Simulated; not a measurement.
# La2Au2Ge2, r2SCAN: a self-consistent calculation at fixed positions

Program: an electronic-structure code (development build), plane waves with its own PAW datasets. The cell is strained, with displaced atoms. It was generated, and needn't be a real material.

## Input

Lengths are in Å, energies in eV and positions fractional. Keys for the starting density, mixing and convergence are left out.

```yaml
crystal:
  lattice:
    - [4.466919, 0.016575, -0.013022]
    - [-2.219105, 3.874049, -0.005235]
    - [-0.023816, -0.024806, 8.146154]
  atoms:
    - { symbol: La, position: [0.974706, 0.989139, 0.032197] }
    - { symbol: La, position: [0.976769, 0.953677, 0.520959] }
    - { symbol: Au, position: [0.337226, 0.659535, 0.285888] }
    - { symbol: Au, position: [0.641064, 0.333694, 0.733737] }
    - { symbol: Ge, position: [0.353726, 0.678357, 0.777234] }
    - { symbol: Ge, position: [0.647691, 0.341258, 0.280111] }
kpoints:
  mp_grid: { grid: [5, 5, 3], shift: [0.0, 0.0, 0.0] }
magnetization:
  spin_polarized: false
scf:
  occupations: { method: methfessel_paxton, width: 0.0103 }
  lower_state_search: "off"
hamiltonian:
  pseudopotentials: { kind: paw }
  xc: r2scan
basis:
  ecutwfc: 500
```

## Result

- Free energy: -47467.5017 eV per cell, -7911.2503 eV per atom (its zero depends on the PAW datasets)
- Energy extrapolated to zero smearing: -47467.5018 eV per cell
- Valence electrons: 88
- k-points at the start of the run: 38
- Spin: not polarised

Electrons near each atom are the smooth valence density's integral over a sphere (radii in Å: La 1.40, Au 1.40, Ge 1.40). The spheres may overlap, only waves up to 11 Å⁻¹ are summed, and the values aren't ionic charges.

| Atom | Electrons |
|---|---|
| La 1 | 8.13 |
| La 2 | 8.22 |
| Au 3 | 18.07 |
| Au 4 | 18.02 |
| Ge 5 | 13.14 |
| Ge 6 | 13.20 |

Long-wave Fourier components of the smooth valence density, as the integral over the cell of the density times exp(-iG·r), in electrons:

| h k l | d, Å | Re | Im |
|---|---|---|---|
| 0 0 1 | 8.146 | -6.14 | -0.23 |
| 0 0 2 | 4.073 | -36.9 | 7.33 |
| 1 0 0 | 3.884 | -18.4 | 0.71 |
| 0 1 0 | 3.882 | -14.4 | 2.42 |
| 1 -1 0 | 3.860 | -8.76 | -1.36 |
| 1 0 -1 | 3.517 | 6.94 | 0.50 |
| 0 1 -1 | 3.513 | -1.38 | -0.17 |
| 0 1 1 | 3.496 | 6.68 | 1.96 |
| 1 0 1 | 3.495 | -2.17 | -3.55 |
| 1 -1 -1 | 3.490 | -3.48 | 3.70 |
| 1 -1 1 | 3.485 | 6.60 | 2.84 |
| 1 0 -2 | 2.822 | 23.2 | 8.51 |
| 0 1 -2 | 2.819 | 31.4 | 8.54 |
| 1 -1 -2 | 2.804 | 27.7 | 7.50 |

This state isn't known to be the ground state.
